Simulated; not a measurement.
# Au8In4Rb2, PBE: a self-consistent calculation at fixed positions

Program: an electronic-structure code (development build), plane waves with its own PAW datasets. The cell is strained, with displaced atoms. It was generated, and needn't be a real material.

## Input

Lengths are in Å, energies in eV and positions fractional. Keys for the starting density, mixing and convergence are left out.

```yaml
crystal:
  lattice:
    - [-4.202812, 4.188366, 4.05082]
    - [4.218879, -4.265865, 4.150732]
    - [4.229654, 4.292706, -4.133576]
  atoms:
    - { symbol: Au, position: [0.994582, 0.495358, 0.811024] }
    - { symbol: Au, position: [0.509337, 0.725346, 0.535783] }
    - { symbol: Au, position: [0.701325, 0.180253, 0.192386] }
    - { symbol: Au, position: [0.1982, 0.999722, 0.511627] }
    - { symbol: Au, position: [0.516626, 0.312149, 0.496598] }
    - { symbol: Au, position: [0.9894, 0.507473, 0.176059] }
    - { symbol: Au, position: [0.790413, 0.991128, 0.477556] }
    - { symbol: Au, position: [0.289344, 0.790366, 0.789356] }
    - { symbol: In, position: [0.631025, 0.128268, 0.784058] }
    - { symbol: In, position: [0.095148, 0.319367, 0.482504] }
    - { symbol: In, position: [0.371119, 0.841594, 0.206338] }
    - { symbol: In, position: [0.866136, 0.658451, 0.509273] }
    - { symbol: Rb, position: [0.226713, 0.222506, 0.97798] }
    - { symbol: Rb, position: [0.757145, 0.733145, 0.995317] }
kpoints:
  mp_grid: { grid: [3, 3, 3], shift: [0.0, 0.5, 0.5] }
magnetization:
  spin_polarized: false
scf:
  occupations: { method: fermi_dirac }
  lower_state_search: "off"
hamiltonian:
  pseudopotentials: { kind: paw }
  xc: pbe
basis:
  ecutwfc: 420
```

## Result

- Free energy: -134120.8291 eV per cell, -9580.0592 eV per atom (its zero depends on the PAW datasets)
- Energy extrapolated to zero smearing: -134120.7424 eV per cell
- Valence electrons: 222
- k-points at the start of the run: 14
- Spin: not polarised

Electrons near each atom are the smooth valence density's integral over a sphere (radii in Å: Au 1.40, In 1.40, Rb 1.40). The spheres may overlap, only waves up to 11 Å⁻¹ are summed, and the values aren't ionic charges.

| Atom | Electrons |
|---|---|
| Au 1 | 18.09 |
| Au 2 | 18.06 |
| Au 3 | 18.07 |
| Au 4 | 18.01 |
| Au 5 | 17.91 |
| Au 6 | 18.01 |
| Au 7 | 18.16 |
| Au 8 | 18.07 |
| In 9 | 11.74 |
| In 10 | 11.71 |
| In 11 | 11.66 |
| In 12 | 11.64 |
| Rb 13 | 7.54 |
| Rb 14 | 7.57 |

Long-wave Fourier components of the smooth valence density, as its integral over the cell times exp(-iG·r), in electrons:

| h k l | d, Å | Re | Im |
|---|---|---|---|
| 0 0 1 | 6.004 | -45.0 | 4.16 |
| 1 -1 0 | 5.966 | -50.9 | 1.69 |
| 0 1 -1 | 5.952 | -3.40 | 1.53 |
| 0 1 0 | 5.896 | 5.77 | 3.95 |
| 1 0 -1 | 5.872 | -2.69 | -0.18 |
| 1 0 0 | 5.839 | 3.19 | 6.62 |
| 1 -1 1 | 4.240 | -31.3 | -0.86 |
| 1 -1 -1 | 4.224 | -37.6 | -0.41 |
| 1 1 -1 | 4.100 | -18.6 | 3.09 |
| 0 1 -2 | 3.468 | 9.33 | -4.48 |
| 1 -2 1 | 3.458 | -13.9 | 1.13 |
| 1 0 -2 | 3.447 | -12.1 | -2.51 |
| 1 -2 0 | 3.442 | 21.2 | 8.89 |
| 0 1 1 | 3.434 | -29.5 | -3.10 |

This state isn't known to be the ground state.
